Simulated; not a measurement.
# Ag2Dy2, PBE: a self-consistent calculation at fixed positions

Program: an electronic-structure code (development build), plane waves with its own PAW datasets. The cell is a known structure type with other elements put in, at an estimated volume. It was generated, and needn't be a real material.

## Input

Lengths are in Å, energies in eV and positions fractional. Keys for the starting density, mixing and convergence are left out.

```yaml
crystal:
  lattice:
    - [3.65909, 0.0, 0.0]
    - [0.0, 7.31818, 0.0]
    - [0.0, 0.0, 3.65909]
  atoms:
    - { symbol: Ag, position: [0.0, 0.0, 0.0] }
    - { symbol: Dy, position: [0.5, 0.25, 0.5], spin: 4.2, spin_axis: [0.0, 0.0, 1.0] }
    - { symbol: Ag, position: [0.0, 0.5, 0.0] }
    - { symbol: Dy, position: [0.5, 0.75, 0.5], spin: 4.2, spin_axis: [0.86603, 0.0, -0.5] }
kpoints:
  mp_grid: { grid: [5, 3, 5], shift: [0.5, 0.5, 0.5] }
magnetization:
  noncollinear: true
  spin_orbit: false
scf:
  occupations: { method: gaussian, width: 0.0828 }
hamiltonian:
  pseudopotentials: { kind: paw }
  xc: pbe
basis:
  ecutwfc: 420
```

## Result

The moments were held by a constraint that the input above leaves out: spin_locking {"lock_directions": true}.

- Free energy: -36393.0600 eV per cell, -9098.2650 eV per atom (its zero depends on the PAW datasets)
- Energy extrapolated to zero smearing: -36393.0334 eV per cell
- Valence electrons: 78
- k-points at the start of the run: 12
- Spin: spinor wavefunctions
- Total spin moment of the cell: about (4.2, 0.0, 2.4) μB

Electrons near each atom are the smooth valence density's integral over a sphere (radii in Å: Ag 1.40, Dy 1.40). The spheres may overlap, only waves up to 11 Å⁻¹ are summed, and the values aren't ionic charges. The spin moments are the program's own, under a smooth weight round each atom that overlaps its neighbours', so an atom can show some of a neighbour's spin and they needn't add up to the total.

| Atom | Electrons | Spin moment (x, y, z), μB |
|---|---|---|
| Ag 1 | 18.10 | 0.02, 0.00, 0.01 |
| Dy 2 | 17.80 | -0.01, 0.00, 4.42 |
| Ag 3 | 18.10 | 0.02, 0.00, 0.01 |
| Dy 4 | 17.80 | 3.82, 0.00, -2.22 |

Long-wave Fourier components of the smooth valence density, as its integral over the cell times exp(-iG·r), in electrons:

| h k l | d, Å | Re | Im |
|---|---|---|---|
| 0 0 1 | 3.659 | 0.16 | 0.00 |
| 0 2 0 | 3.659 | 0.15 | 0.00 |
| 1 0 0 | 3.659 | 0.16 | 0.00 |
| 0 2 1 | 2.587 | 44.8 | 0.00 |
| 0 2 -1 | 2.587 | 44.8 | 0.00 |
| 1 0 1 | 2.587 | 44.8 | 0.00 |
| 1 0 -1 | 2.587 | 44.8 | 0.00 |
| 1 2 0 | 2.587 | 44.8 | 0.00 |
| 1 -2 0 | 2.587 | 44.8 | 0.00 |
| 1 2 1 | 2.113 | -0.83 | 0.00 |
| 1 2 -1 | 2.113 | -0.83 | 0.00 |
| 1 -2 1 | 2.113 | -0.83 | 0.00 |
| 1 -2 -1 | 2.113 | -0.83 | 0.00 |
| 0 0 2 | 1.829 | 29.9 | 0.00 |

An open f shell has many self-consistent states, and a run often ends in a higher one.
